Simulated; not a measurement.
# F4Ni2, a composed functional: a self-consistent calculation at fixed positions

Program: an electronic-structure code (development build), plane waves with its own PAW datasets. The cell is strained, with displaced atoms. It was generated, and needn't be a real material.

## Input

Lengths are in Å, energies in eV and positions fractional. Keys for the starting density, mixing and convergence are left out.

```yaml
crystal:
  lattice:
    - [4.600197, -0.088177, 0.028692]
    - [-0.088177, 4.585923, 0.035532]
    - [0.019028, 0.023564, 2.985369]
  atoms:
    - { symbol: F, position: [0.304883, 0.300486, 0.003837], spin: 0.0 }
    - { symbol: F, position: [0.181001, 0.800769, 0.49453], spin: 0.0 }
    - { symbol: F, position: [0.702163, 0.693804, 0.990211], spin: 0.0 }
    - { symbol: F, position: [0.799998, 0.196977, 0.501028], spin: 0.0 }
    - { symbol: Ni, position: [0.00874, 0.988779, 0.002026], spin: 2.0 }
    - { symbol: Ni, position: [0.498622, 0.496706, 0.512681], spin: -2.0 }
kpoints:
  mp_grid: { grid: [4, 4, 6], shift: [0, 0, 0] }
magnetization:
  spin_polarized: true
scf:
  occupations: { method: fermi_dirac }
hamiltonian:
  pseudopotentials: { kind: paw }
  xc:
    exchange: pbe
    correlation: pbe
    exx: { coeff: 0.182, omega: 0.188 }
basis:
  ecutwfc: 420
```

## Result

- Free energy: -14911.0371 eV per cell, -2485.1729 eV per atom (its zero depends on the PAW datasets)
- Energy extrapolated to zero smearing: -14911.0371 eV per cell
- Valence electrons: 64
- k-points at the start of the run: 52
- Spin: collinear
- Total spin moment of the cell: about 0.0 μB

Electrons near each atom are the smooth valence density's integral over a sphere (radii in Å: F 0.96, Ni 1.38). The spheres may overlap, only waves up to 11 Å⁻¹ are summed, and the values aren't ionic charges. The spin moments are the program's own, from other spheres that don't overlap.

| Atom | Electrons | Spin moment, μB |
|---|---|---|
| F 1 | 6.80 | -0.04 |
| F 2 | 6.81 | 0.04 |
| F 3 | 6.80 | -0.03 |
| F 4 | 6.77 | 0.03 |
| Ni 5 | 17.99 | 1.70 |
| Ni 6 | 17.82 | -1.70 |

Long-wave Fourier components of the smooth valence density, as its integral over the cell times exp(-iG·r), in electrons:

| h k l | d, Å | Re | Im |
|---|---|---|---|
| 1 0 0 | 4.597 | 0.60 | -0.59 |
| 0 1 0 | 4.583 | -0.13 | 0.70 |
| 1 -1 0 | 3.310 | 30.5 | -2.84 |
| 1 1 0 | 3.185 | 29.8 | 1.41 |
| 0 0 1 | 2.985 | 0.03 | 0.95 |
| 0 1 1 | 2.520 | 18.0 | -0.21 |
| 1 0 1 | 2.519 | 17.2 | -1.97 |
| 1 0 -1 | 2.489 | 18.3 | 0.52 |
| 0 1 -1 | 2.483 | 18.2 | 2.26 |
| 2 0 0 | 2.299 | 9.25 | -1.56 |
| 0 2 0 | 2.292 | 8.72 | 1.77 |
| 1 -1 -1 | 2.219 | 15.7 | -2.31 |
| 1 -1 1 | 2.214 | 15.5 | -0.26 |
| 1 1 1 | 2.200 | -15.5 | -0.21 |

This state isn't known to be the ground state.
